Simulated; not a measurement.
# S6Ag3Bi3, r2SCAN with spin-orbit coupling: a self-consistent calculation at fixed positions

Program: an electronic-structure code (development build), plane waves with its own PAW datasets. The cell is a crystal's, with a point defect. It was generated, and needn't be a real material.

## Input

Lengths are in Å, energies in eV and positions fractional. Keys for the starting density, mixing and convergence are left out.

```yaml
crystal:
  lattice:
    - [2.01711, 3.510197, -0.090636]
    - [-2.031336, 3.51841, 0.014905]
    - [-0.494255, -0.204757, 19.37515]
  atoms:
    - { symbol: S, position: [0.953012, 0.117867, 0.996115] }
    - { symbol: Ag, position: [0.343895, 0.45209, 0.666235] }
    - { symbol: Ag, position: [0.67087, 0.676212, 0.326582] }
    - { symbol: Bi, position: [0.865798, 0.063842, 0.489461] }
    - { symbol: Bi, position: [0.480274, 0.279522, 0.148048] }
    - { symbol: Bi, position: [0.631684, 0.641053, 0.829866] }
    - { symbol: S, position: [0.985676, 0.090236, 0.257136] }
    - { symbol: S, position: [0.94307, 0.011692, 0.749487] }
    - { symbol: Ag, position: [0.280597, 0.377047, 0.915685] }
    - { symbol: S, position: [0.683721, 0.621879, 0.063837] }
    - { symbol: S, position: [0.251005, 0.371385, 0.399155] }
    - { symbol: S, position: [0.702229, 0.67899, 0.59445] }
kpoints:
  mp_grid: { grid: [5, 5, 1], shift: [0.5, 0.5, 0.0] }
magnetization:
  noncollinear: true
  spin_orbit: true
scf:
  occupations: { method: fermi_dirac, width: 0.0543 }
hamiltonian:
  pseudopotentials: { kind: paw_fr }
  xc: r2scan
basis:
  ecutwfc: 500
```

## Result

- Free energy: -65353.4025 eV per cell, -5446.1169 eV per atom (its zero depends on the PAW datasets)
- Energy extrapolated to zero smearing: -65353.3833 eV per cell
- Valence electrons: 138
- k-points at the start of the run: 13
- Spin: spinor wavefunctions, with every site's spin moment under 0.01 μB

Electrons near each atom are the smooth valence density's integral over a sphere (radii in Å: S 1.32, Ag 1.40, Bi 1.40). The spheres may overlap, only waves up to 11 Å⁻¹ are summed, and the values aren't ionic charges.

| Atom | Electrons |
|---|---|
| S 1 | 5.24 |
| Ag 2 | 17.98 |
| Ag 3 | 18.02 |
| Bi 4 | 12.63 |
| Bi 5 | 12.74 |
| Bi 6 | 12.81 |
| S 7 | 5.24 |
| S 8 | 5.26 |
| Ag 9 | 18.08 |
| S 10 | 5.29 |
| S 11 | 5.28 |
| S 12 | 5.22 |

Long-wave Fourier components of the smooth valence density, as the integral over the cell of the density times exp(-iG·r), in electrons:

| h k l | d, Å | Re | Im |
|---|---|---|---|
| 0 0 1 | 19.352 | 0.65 | 6.87 |
| 0 0 2 | 9.676 | -6.18 | 12.1 |
| 0 0 3 | 6.451 | 7.21 | 7.79 |
| 0 0 4 | 4.838 | -19.3 | 6.07 |
| 0 0 5 | 3.870 | -25.4 | 1.55 |
| 1 1 0 | 3.514 | -1.11 | 12.6 |
| 0 1 0 | 3.513 | -26.2 | -8.24 |
| 1 0 0 | 3.498 | -19.0 | 4.45 |
| 0 1 1 | 3.477 | -5.64 | -24.2 |
| 1 0 -1 | 3.476 | -25.1 | -11.2 |
| 1 1 -1 | 3.470 | 5.34 | -3.49 |
| 1 1 1 | 3.444 | -20.7 | 7.07 |
| 0 1 -1 | 3.436 | -10.3 | 2.15 |
| 1 0 1 | 3.409 | 10.9 | -12.9 |

This state isn't known to be the ground state.
